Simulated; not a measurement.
# Cu4Ga4S8, PBE: a self-consistent calculation at fixed positions

Program: an electronic-structure code (development build), plane waves with its own PAW datasets. The cell is disordered. It was generated, and needn't be a real material.

## Input

Lengths are in Å, energies in eV and positions fractional. Keys for the starting density, mixing and convergence are left out.

```yaml
crystal:
  lattice:
    - [6.451311, 0.844741, 0.262527]
    - [-0.471354, 6.088863, -0.239036]
    - [-0.0556, -1.530167, 8.138006]
  atoms:
    - { symbol: Cu, position: [0.40482, 0.294435, 0.054126] }
    - { symbol: Cu, position: [0.087342, 0.57293, 0.947615] }
    - { symbol: Cu, position: [0.060494, 0.041581, 0.04432] }
    - { symbol: Cu, position: [0.644861, 0.997604, 0.594102] }
    - { symbol: Ga, position: [0.332313, 0.494433, 0.419847] }
    - { symbol: Ga, position: [0.695516, 0.555729, 0.249103] }
    - { symbol: Ga, position: [0.339942, 0.832664, 0.23889] }
    - { symbol: Ga, position: [0.963689, 0.274113, 0.374613] }
    - { symbol: S, position: [0.711906, 0.976017, 0.205999] }
    - { symbol: S, position: [0.77409, 0.300952, 0.938296] }
    - { symbol: S, position: [0.985235, 0.820176, 0.398889] }
    - { symbol: S, position: [0.269804, 0.873984, 0.736528] }
    - { symbol: S, position: [0.704536, 0.841478, 0.88591] }
    - { symbol: S, position: [0.990326, 0.243502, 0.681073] }
    - { symbol: S, position: [0.671715, 0.548064, 0.608904] }
    - { symbol: S, position: [0.365736, 0.354377, 0.706169] }
kpoints:
  mp_grid: { grid: [3, 3, 3], shift: [0.5, 0.0, 0.5] }
magnetization:
  spin_polarized: false
scf:
  occupations: { method: fermi_dirac }
  lower_state_search: "off"
hamiltonian:
  pseudopotentials: { kind: paw }
  xc: pbe
basis:
  ecutwfc: 420
```

## Result

- Free energy: -48841.7732 eV per cell, -3052.6108 eV per atom (its zero depends on the PAW datasets)
- Energy extrapolated to zero smearing: -48841.6193 eV per cell
- Valence electrons: 176
- k-points at the start of the run: 14
- Spin: not polarised

Electrons near each atom are the smooth valence density's integral over a sphere (radii in Å: Cu 1.40, Ga 1.40, S 1.32). The spheres may overlap, only waves up to 11 Å⁻¹ are summed, and the values aren't ionic charges.

| Atom | Electrons |
|---|---|
| Cu 1 | 18.04 |
| Cu 2 | 18.03 |
| Cu 3 | 18.09 |
| Cu 4 | 17.98 |
| Ga 5 | 11.69 |
| Ga 6 | 11.76 |
| Ga 7 | 11.68 |
| Ga 8 | 11.75 |
| S 9 | 5.13 |
| S 10 | 5.10 |
| S 11 | 5.11 |
| S 12 | 4.91 |
| S 13 | 4.96 |
| S 14 | 5.06 |
| S 15 | 5.06 |
| S 16 | 5.02 |

Long-wave Fourier components of the smooth valence density, as the integral over the cell of the density times exp(-iG·r), in electrons:

| h k l | d, Å | Re | Im |
|---|---|---|---|
| 0 0 1 | 8.072 | 16.3 | -17.9 |
| 1 0 0 | 6.502 | 3.34 | -7.23 |
| 0 1 0 | 5.950 | -0.51 | -10.3 |
| 0 1 -1 | 5.398 | -3.89 | -13.6 |
| 1 0 1 | 5.116 | 11.0 | -21.5 |
| 1 0 -1 | 5.013 | 24.0 | -23.3 |
| 1 1 0 | 4.514 | 2.15 | 11.2 |
| 0 1 1 | 4.349 | -1.25 | 0.55 |
| 1 -1 0 | 4.275 | 4.41 | 14.5 |
| 1 1 -1 | 4.228 | 22.6 | 23.3 |
| 1 -1 1 | 4.083 | 4.05 | -43.3 |
| 0 0 2 | 4.036 | 22.6 | -7.49 |
| 0 1 -2 | 3.751 | 9.41 | 13.7 |
| 1 1 1 | 3.704 | -18.9 | -8.75 |

This state isn't known to be the ground state.
